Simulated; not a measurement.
# Li2Au2P2, PBE: a self-consistent calculation at fixed positions

Program: an electronic-structure code (development build), plane waves with its own PAW datasets. The cell is a known structure type with other elements put in, at an estimated volume. It was generated, and needn't be a real material.

## Input

Lengths are in Å, energies in eV and positions fractional. Keys for the starting density, mixing and convergence are left out.

```yaml
crystal:
  lattice:
    - [2.243025, 3.885033, 0.0]
    - [-2.243025, 3.885033, 0.0]
    - [0.0, 0.0, 5.798212]
  atoms:
    - { symbol: Li, position: [0.0, 0.0, 0.0] }
    - { symbol: Li, position: [0.0, 0.0, 0.5] }
    - { symbol: Au, position: [0.3333, 0.3334, 0.25] }
    - { symbol: Au, position: [0.6666, 0.6667, 0.75] }
    - { symbol: P, position: [0.6667, 0.6666, 0.25] }
    - { symbol: P, position: [0.3334, 0.3333, 0.75] }
kpoints:
  mp_grid: { grid: [5, 5, 3], shift: [0.0, 0.0, 0.5] }
magnetization:
  spin_polarized: false
scf:
  occupations: { method: fermi_dirac }
  lower_state_search: "off"
hamiltonian:
  pseudopotentials: { kind: paw }
  xc: pbe
basis:
  ecutwfc: 420
```

## Result

- Free energy: -28221.1695 eV per cell, -4703.5282 eV per atom (its zero depends on the PAW datasets)
- Energy extrapolated to zero smearing: -28221.1273 eV per cell
- Valence electrons: 54
- k-points at the start of the run: 18
- Spin: not polarised

Electrons near each atom are the smooth valence density's integral over a sphere (radii in Å: Li 1.40, Au 1.40, P 1.39). The spheres may overlap, only waves up to 11 Å⁻¹ are summed, and the values aren't ionic charges.

| Atom | Electrons |
|---|---|
| Li 1 | 2.61 |
| Li 2 | 2.61 |
| Au 3 | 17.84 |
| Au 4 | 17.84 |
| P 5 | 4.37 |
| P 6 | 4.37 |

Long-wave Fourier components of the smooth valence density, as its integral over the cell times exp(-iG·r), in electrons:

| h k l | d, Å | Re | Im |
|---|---|---|---|
| 0 1 0 | 3.885 | -12.6 | 0.00 |
| 1 0 0 | 3.885 | -12.6 | 0.00 |
| 1 1 0 | 3.885 | -12.6 | 0.00 |
| 0 1 1 | 3.228 | -18.0 | 0.01 |
| 0 1 -1 | 3.228 | 18.0 | -0.01 |
| 1 0 1 | 3.228 | -18.0 | -0.01 |
| 1 0 -1 | 3.228 | 18.0 | 0.01 |
| 1 1 1 | 3.228 | 18.0 | 0.00 |
| 1 1 -1 | 3.228 | -18.0 | 0.00 |
| 0 0 2 | 2.899 | -22.2 | 0.00 |
| 0 1 2 | 2.324 | 12.8 | 0.00 |
| 0 1 -2 | 2.324 | 12.8 | 0.00 |
| 1 0 2 | 2.324 | 12.8 | 0.00 |
| 1 0 -2 | 2.324 | 12.8 | 0.00 |

This state isn't known to be the ground state.
